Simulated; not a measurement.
# CaAu2Ge2, r2SCAN: a self-consistent calculation at fixed positions

Program: an electronic-structure code (development build), plane waves with its own PAW datasets. The cell is a crystal's, with a point defect. It was generated, and needn't be a real material.

## Input

Lengths are in Å, energies in eV and positions fractional. Keys for the starting density, mixing and convergence are left out.

```yaml
crystal:
  lattice:
    - [-0.057277, 4.499886, -0.051435]
    - [4.429182, -0.057277, -0.002079]
    - [2.188354, 2.280692, -5.125357]
  atoms:
    - { symbol: Ca, position: [0.028867, 0.032488, 0.969583] }
    - { symbol: Au, position: [0.774113, 0.241497, 0.472958] }
    - { symbol: Ge, position: [0.252065, 0.777349, 0.491988] }
    - { symbol: Au, position: [0.346193, 0.365392, 0.226937] }
    - { symbol: Ge, position: [0.648383, 0.631564, 0.735139] }
kpoints:
  mp_grid: { grid: [5, 5, 4], shift: [0.0, 0.5, 0.0] }
magnetization:
  spin_polarized: false
scf:
  occupations: { method: cold, width: 0.0481 }
  lower_state_search: "off"
hamiltonian:
  pseudopotentials: { kind: paw }
  xc: r2scan
basis:
  ecutwfc: 500
```

## Result

- Free energy: -36755.3830 eV per cell, -7351.0766 eV per atom (its zero depends on the PAW datasets)
- Energy extrapolated to zero smearing: -36755.3833 eV per cell
- Valence electrons: 76
- k-points at the start of the run: 51
- Spin: not polarised

Electrons near each atom are the smooth valence density's integral over a sphere (radii in Å: Ca 1.40, Au 1.40, Ge 1.40). The spheres may overlap, only waves up to 11 Å⁻¹ are summed, and the values aren't ionic charges.

| Atom | Electrons |
|---|---|
| Ca 1 | 8.32 |
| Au 2 | 18.16 |
| Ge 3 | 13.06 |
| Au 4 | 18.23 |
| Ge 5 | 13.15 |

Long-wave Fourier components of the smooth valence density, as its integral over the cell times exp(-iG·r), in electrons:

| h k l | d, Å | Re | Im |
|---|---|---|---|
| 0 0 1 | 5.098 | -18.9 | -5.60 |
| 1 0 1 | 4.151 | -14.7 | -4.37 |
| 1 0 0 | 4.080 | -6.10 | -1.04 |
| 0 1 1 | 4.064 | -17.3 | 2.51 |
| 0 1 0 | 4.059 | -7.77 | -7.42 |
| 1 -1 0 | 3.197 | 5.99 | 1.49 |
| 1 1 1 | 3.116 | 4.68 | 2.95 |
| 1 0 2 | 2.742 | 13.8 | 6.46 |
| 1 -1 1 | 2.727 | 27.5 | 1.38 |
| 0 1 2 | 2.698 | 21.3 | 4.33 |
| 0 1 -1 | 2.694 | 17.9 | -2.84 |
| 1 -1 -1 | 2.690 | 22.2 | -2.08 |
| 1 0 -1 | 2.682 | 17.3 | -5.30 |
| 1 1 2 | 2.679 | 29.5 | 1.71 |

This state isn't known to be the ground state.
